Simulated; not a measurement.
# AgTl2F12, PBE: a self-consistent calculation at fixed positions

Program: an electronic-structure code (development build), plane waves with its own PAW datasets. The cell is a known structure type with other elements put in, then strained and with its atoms displaced. It was generated, and needn't be a real material.

## Input

Lengths are in Å, energies in eV and positions fractional. Keys for the starting density, mixing and convergence are left out.

```yaml
crystal:
  lattice:
    - [5.323967, -0.115014, -0.108773]
    - [2.219739, 4.614537, -0.015063]
    - [-0.074076, 2.217007, 8.47843]
  atoms:
    - { symbol: Ag, position: [0.519693, 0.504693, 0.505747] }
    - { symbol: Tl, position: [0.736264, 0.048039, 0.237024] }
    - { symbol: Tl, position: [0.306497, 0.93093, 0.773848] }
    - { symbol: F, position: [0.367451, 0.239369, 0.246829] }
    - { symbol: F, position: [0.640868, 0.76446, 0.766476] }
    - { symbol: F, position: [0.785116, 0.21625, 0.362421] }
    - { symbol: F, position: [0.231154, 0.757123, 0.625225] }
    - { symbol: F, position: [0.692491, 0.782037, 0.136961] }
    - { symbol: F, position: [0.310115, 0.247946, 0.858884] }
    - { symbol: F, position: [0.794571, 0.248891, 0.051581] }
    - { symbol: F, position: [0.195656, 0.741333, 0.922469] }
    - { symbol: F, position: [0.699985, 0.772097, 0.434002] }
    - { symbol: F, position: [0.314081, 0.234948, 0.557053] }
    - { symbol: F, position: [0.121275, 0.773819, 0.29412] }
    - { symbol: F, position: [0.869104, 0.189878, 0.711037] }
kpoints:
  mp_grid: { grid: [4, 4, 2], shift: [0.5, 0.5, 0.5] }
magnetization:
  spin_polarized: false
scf:
  occupations: { method: fermi_dirac }
  lower_state_search: "off"
hamiltonian:
  pseudopotentials: { kind: paw }
  xc: pbe
basis:
  ecutwfc: 420
```

## Result

- Free energy: -40148.5156 eV per cell, -2676.5677 eV per atom (its zero depends on the PAW datasets)
- Energy extrapolated to zero smearing: -40148.3838 eV per cell
- Valence electrons: 129
- k-points at the start of the run: 16
- Spin: not polarised

Electrons near each atom are the smooth valence density's integral over a sphere (radii in Å: Ag 1.40, Tl 1.40, F 0.96). The spheres may overlap, only waves up to 11 Å⁻¹ are summed, and the values aren't ionic charges.

| Atom | Electrons |
|---|---|
| Ag 1 | 18.00 |
| Tl 2 | 13.75 |
| Tl 3 | 13.51 |
| F 4 | 6.74 |
| F 5 | 6.92 |
| F 6 | 6.98 |
| F 7 | 6.78 |
| F 8 | 6.68 |
| F 9 | 6.64 |
| F 10 | 6.74 |
| F 11 | 6.82 |
| F 12 | 6.72 |
| F 13 | 6.65 |
| F 14 | 6.69 |
| F 15 | 6.61 |

Long-wave Fourier components of the smooth valence density, as its integral over the cell times exp(-iG·r), in electrons:

| h k l | d, Å | Re | Im |
|---|---|---|---|
| 0 0 1 | 8.461 | -18.2 | 1.05 |
| 1 0 0 | 4.800 | -21.9 | 3.10 |
| 0 1 0 | 4.503 | 10.1 | 1.84 |
| 0 1 1 | 4.485 | 7.61 | -2.13 |
| 1 0 -1 | 4.454 | -11.2 | 2.20 |
| 1 1 0 | 4.355 | 18.2 | 2.65 |
| 0 0 2 | 4.230 | -11.0 | 3.15 |
| 1 1 1 | 4.080 | 12.7 | 2.11 |
| 1 0 1 | 3.943 | 39.2 | -3.70 |
| 1 1 -1 | 3.693 | -34.3 | 0.06 |
| 0 1 -1 | 3.607 | 19.3 | 0.80 |
| 0 1 2 | 3.580 | -33.2 | 0.12 |
| 1 0 -2 | 3.422 | -15.8 | -0.23 |
| 1 1 2 | 3.239 | 9.69 | -4.48 |

This state isn't known to be the ground state.
